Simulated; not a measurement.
# Sr2Na2C3O9, a composed functional: a self-consistent calculation at fixed positions

Program: an electronic-structure code (development build), plane waves with its own PAW datasets. The cell is a known structure type with other elements put in, at an estimated volume. It was generated, and needn't be a real material.

## Input

Lengths are in Å, energies in eV and positions fractional. Keys for the starting density, mixing and convergence are left out.

```yaml
crystal:
  lattice:
    - [-4.987497, 0.0, 0.0]
    - [0.0, -5.561155, 3.583094]
    - [0.0, 5.561155, 3.583094]
  atoms:
    - { symbol: Sr, position: [0.5, 0.7795, 0.2125] }
    - { symbol: Sr, position: [0.5, 0.2125, 0.7795] }
    - { symbol: Na, position: [0.0, 0.9263, 0.9263] }
    - { symbol: Na, position: [0.5, 0.6122, 0.6122] }
    - { symbol: C, position: [0.0, 0.8736, 0.4658] }
    - { symbol: C, position: [0.0, 0.4658, 0.8736] }
    - { symbol: O, position: [0.0, 0.8757, 0.2727] }
    - { symbol: O, position: [0.0, 0.2727, 0.8757] }
    - { symbol: O, position: [0.7739, 0.8696, 0.5608] }
    - { symbol: O, position: [0.2261, 0.5608, 0.8696] }
    - { symbol: O, position: [0.2261, 0.8696, 0.5608] }
    - { symbol: O, position: [0.7739, 0.5608, 0.8696] }
    - { symbol: C, position: [0.5, 0.2253, 0.2253] }
    - { symbol: O, position: [0.5, 0.0415, 0.0415] }
    - { symbol: O, position: [0.5, 0.2098, 0.4124] }
    - { symbol: O, position: [0.5, 0.4124, 0.2098] }
kpoints:
  mp_grid: { grid: [4, 3, 3], shift: [0.5, 0.0, 0.0] }
magnetization:
  spin_polarized: false
scf:
  occupations: { method: fermi_dirac }
  lower_state_search: "off"
hamiltonian:
  pseudopotentials: { kind: paw }
  xc: { exchange: r2scan, correlation: pbe }
basis:
  ecutwfc: 500
```

## Result

- Free energy: -15971.5466 eV per cell, -998.2217 eV per atom (its zero depends on the PAW datasets)
- Energy extrapolated to zero smearing: -15971.5466 eV per cell
- Valence electrons: 104
- k-points at the start of the run: 8
- Spin: not polarised

Electrons near each atom are the smooth valence density's integral over a sphere (radii in Å: Sr 1.40, Na 1.40, C 1.06, O 0.95). The spheres may overlap, only waves up to 11 Å⁻¹ are summed, and the values aren't ionic charges.

| Atom | Electrons |
|---|---|
| Sr 1 | 8.17 |
| Sr 2 | 8.17 |
| Na 3 | 8.27 |
| Na 4 | 8.44 |
| C 5 | 5.91 |
| C 6 | 5.91 |
| O 7 | 6.02 |
| O 8 | 6.02 |
| O 9 | 6.03 |
| O 10 | 6.03 |
| O 11 | 6.03 |
| O 12 | 6.03 |
| C 13 | 5.88 |
| O 14 | 6.01 |
| O 15 | 6.03 |
| O 16 | 6.03 |

Long-wave Fourier components of the smooth valence density, as its integral over the cell times exp(-iG·r), in electrons:

| h k l | d, Å | Re | Im |
|---|---|---|---|
| 0 0 1 | 6.024 | 6.49 | 8.39 |
| 0 1 0 | 6.024 | 6.49 | 8.39 |
| 0 1 -1 | 5.561 | -8.26 | 0.00 |
| 1 0 0 | 4.987 | -13.7 | 0.00 |
| 1 0 1 | 3.842 | 9.20 | 11.4 |
| 1 0 -1 | 3.842 | 9.20 | -11.4 |
| 1 1 0 | 3.842 | 9.20 | 11.4 |
| 1 -1 0 | 3.842 | 9.20 | -11.4 |
| 1 1 -1 | 3.713 | -13.0 | 0.00 |
| 1 -1 1 | 3.713 | -13.0 | 0.00 |
| 0 1 1 | 3.583 | -3.03 | -17.5 |
| 0 1 -2 | 3.293 | -0.62 | 10.5 |
| 0 2 -1 | 3.293 | -0.62 | -10.5 |
| 0 0 2 | 3.012 | 0.05 | 8.82 |

This state isn't known to be the ground state.
